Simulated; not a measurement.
# Na2Cr2S4, a composed functional: a self-consistent calculation at fixed positions

Program: an electronic-structure code (development build), plane waves with its own PAW datasets. The cell is a slab in vacuum. It was generated, and needn't be a real material.

## Input

Lengths are in Å, energies in eV and positions fractional. Keys for the starting density, mixing and convergence are left out.

```yaml
crystal:
  lattice:
    - [3.638381, 0.0, 0.0]
    - [-1.779474, 6.590444, 0.0]
    - [0.0, 0.0, 22.29200355]
  atoms:
    - { symbol: Na, position: [0.673385, 0.469656, 0.41409912] }
    - { symbol: Na, position: [0.16099, 0.39831, 0.54943515] }
    - { symbol: Cr, position: [0.410749, 0.931602, 0.47985713] }
    - { symbol: Cr, position: [0.898398, 0.874575, 0.61869735] }
    - { symbol: S, position: [0.339995, 0.785989, 0.38130265] }
    - { symbol: S, position: [0.805898, 0.710728, 0.51768112] }
    - { symbol: S, position: [0.01714, 0.158628, 0.44252082] }
    - { symbol: S, position: [0.481596, 0.089994, 0.58320924] }
kpoints:
  mp_grid: { grid: [5, 3, 1], shift: [0.0, 0.5, 0.0] }
magnetization:
  spin_polarized: false
scf:
  occupations: { method: fermi_dirac }
  lower_state_search: "off"
hamiltonian:
  pseudopotentials: { kind: paw }
  xc: { exchange: r2scan, correlation: pbesol }
efield:
  axis: 3
  dipole_correction: true
  amplitude: -0.218
basis:
  ecutwfc: 500
```

## Result

- Free energy: -13388.5038 eV per cell, -1673.5630 eV per atom (its zero depends on the PAW datasets)
- Energy extrapolated to zero smearing: -13388.3300 eV per cell
- Valence electrons: 70
- k-points at the start of the run: 8
- Spin: not polarised

Electrons near each atom are the smooth valence density's integral over a sphere (radii in Å: Na 1.40, Cr 1.40, S 1.32). The spheres may overlap, only waves up to 11 Å⁻¹ are summed, and the values aren't ionic charges.

| Atom | Electrons |
|---|---|
| Na 1 | 8.26 |
| Na 2 | 8.26 |
| Cr 3 | 13.12 |
| Cr 4 | 12.93 |
| S 5 | 5.10 |
| S 6 | 5.39 |
| S 7 | 5.28 |
| S 8 | 5.38 |

Long-wave Fourier components of the smooth valence density, as the integral over the cell of the density times exp(-iG·r), in electrons:

| h k l | d, Å | Re | Im |
|---|---|---|---|
| 0 0 1 | 22.292 | -61.0 | 3.28 |
| 0 0 2 | 11.146 | 38.4 | -4.18 |
| 0 0 3 | 7.431 | -12.9 | 1.90 |
| 0 1 0 | 6.590 | 12.9 | 10.6 |
| 0 1 1 | 6.320 | -12.6 | -0.95 |
| 0 1 -1 | 6.320 | -8.69 | -14.8 |
| 0 1 2 | 5.673 | 8.00 | -7.87 |
| 0 1 -2 | 5.673 | 2.79 | 11.0 |
| 0 0 4 | 5.573 | -5.36 | 2.33 |
| 0 1 3 | 4.931 | -2.15 | 9.38 |
| 0 1 -3 | 4.931 | 0.62 | -2.09 |
| 0 0 5 | 4.458 | 11.6 | -6.10 |
| 0 1 4 | 4.255 | -1.56 | -1.15 |
| 0 1 -4 | 4.255 | 1.22 | -7.01 |

This state isn't known to be the ground state. Spin polarisation was switched off, and a magnetic state may lie much lower.
